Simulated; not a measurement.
# Ba2O6W, r2SCANh: a self-consistent calculation at fixed positions

Program: an electronic-structure code (development build), plane waves with its own PAW datasets. The cell is a crystal's, with a point defect. It was generated, and needn't be a real material.

## Input

Lengths are in Å, energies in eV and positions fractional. Keys for the starting density, mixing and convergence are left out.

```yaml
crystal:
  lattice:
    - [0.033588, 3.943743, 4.123428]
    - [4.034513, -0.029996, 4.187011]
    - [4.033405, 4.006219, -0.028888]
  atoms:
    - { symbol: Ba, position: [0.281052, 0.301446, 0.182523] }
    - { symbol: Ba, position: [0.736934, 0.785083, 0.771216] }
    - { symbol: O, position: [0.712035, 0.241306, 0.292972] }
    - { symbol: O, position: [0.252051, 0.764204, 0.245334] }
    - { symbol: O, position: [0.276464, 0.777595, 0.697643] }
    - { symbol: O, position: [0.788133, 0.222082, 0.720608] }
    - { symbol: O, position: [0.264355, 0.257636, 0.736009] }
    - { symbol: O, position: [0.688791, 0.771527, 0.261576] }
    - { symbol: W, position: [0.472359, 0.478454, 0.516814] }
kpoints:
  mp_grid: { grid: [2, 2, 2], shift: [0, 0, 0] }
magnetization:
  spin_polarized: false
scf:
  occupations: { method: gaussian, width: 0.1074 }
hamiltonian:
  pseudopotentials: { kind: paw }
  xc: r2scanh
basis:
  ecutwfc: 500
```

## Result

The hybrid ran on the mesh above. Its free energy and density were then corrected to a 4×4×4 mesh, by adding the change that an r2SCAN run showed between the two meshes.

- Free energy: -25736.9223 eV per cell, -2859.6580 eV per atom (its zero depends on the PAW datasets)
- Valence electrons: 70
- k-points at the start of the run: 8
- Spin: not polarised

Electrons near each atom are the smooth valence density's integral over a sphere (radii in Å: Ba 1.40, O 0.95, W 1.40). The spheres may overlap, only waves up to 11 Å⁻¹ are summed, and the values aren't ionic charges.

| Atom | Electrons |
|---|---|
| Ba 1 | 7.39 |
| Ba 2 | 7.41 |
| O 3 | 5.72 |
| O 4 | 5.61 |
| O 5 | 5.59 |
| O 6 | 5.56 |
| O 7 | 5.79 |
| O 8 | 5.52 |
| W 9 | 13.41 |

Long-wave Fourier components of the smooth valence density, as its integral over the cell times exp(-iG·r), in electrons:

| h k l | d, Å | Re | Im |
|---|---|---|---|
| 0 0 1 | 4.719 | -11.6 | 1.38 |
| 0 1 0 | 4.719 | -7.41 | -1.31 |
| 1 1 1 | 4.675 | -12.9 | -2.02 |
| 1 0 0 | 4.623 | -14.9 | -2.22 |
| 1 1 0 | 4.169 | 9.09 | 4.65 |
| 0 1 1 | 4.017 | 9.22 | 2.53 |
| 1 0 1 | 3.989 | 8.85 | 2.13 |
| 0 1 -1 | 2.915 | 2.86 | -0.09 |
| 1 2 1 | 2.905 | 3.42 | 0.80 |
| 1 0 -1 | 2.880 | 4.69 | -2.48 |
| 2 1 1 | 2.850 | 4.19 | 0.59 |
| 1 1 2 | 2.842 | 4.27 | -0.37 |
| 1 -1 0 | 2.819 | 3.84 | 4.11 |
| 1 2 0 | 2.515 | 1.41 | -3.42 |

This state isn't known to be the ground state.
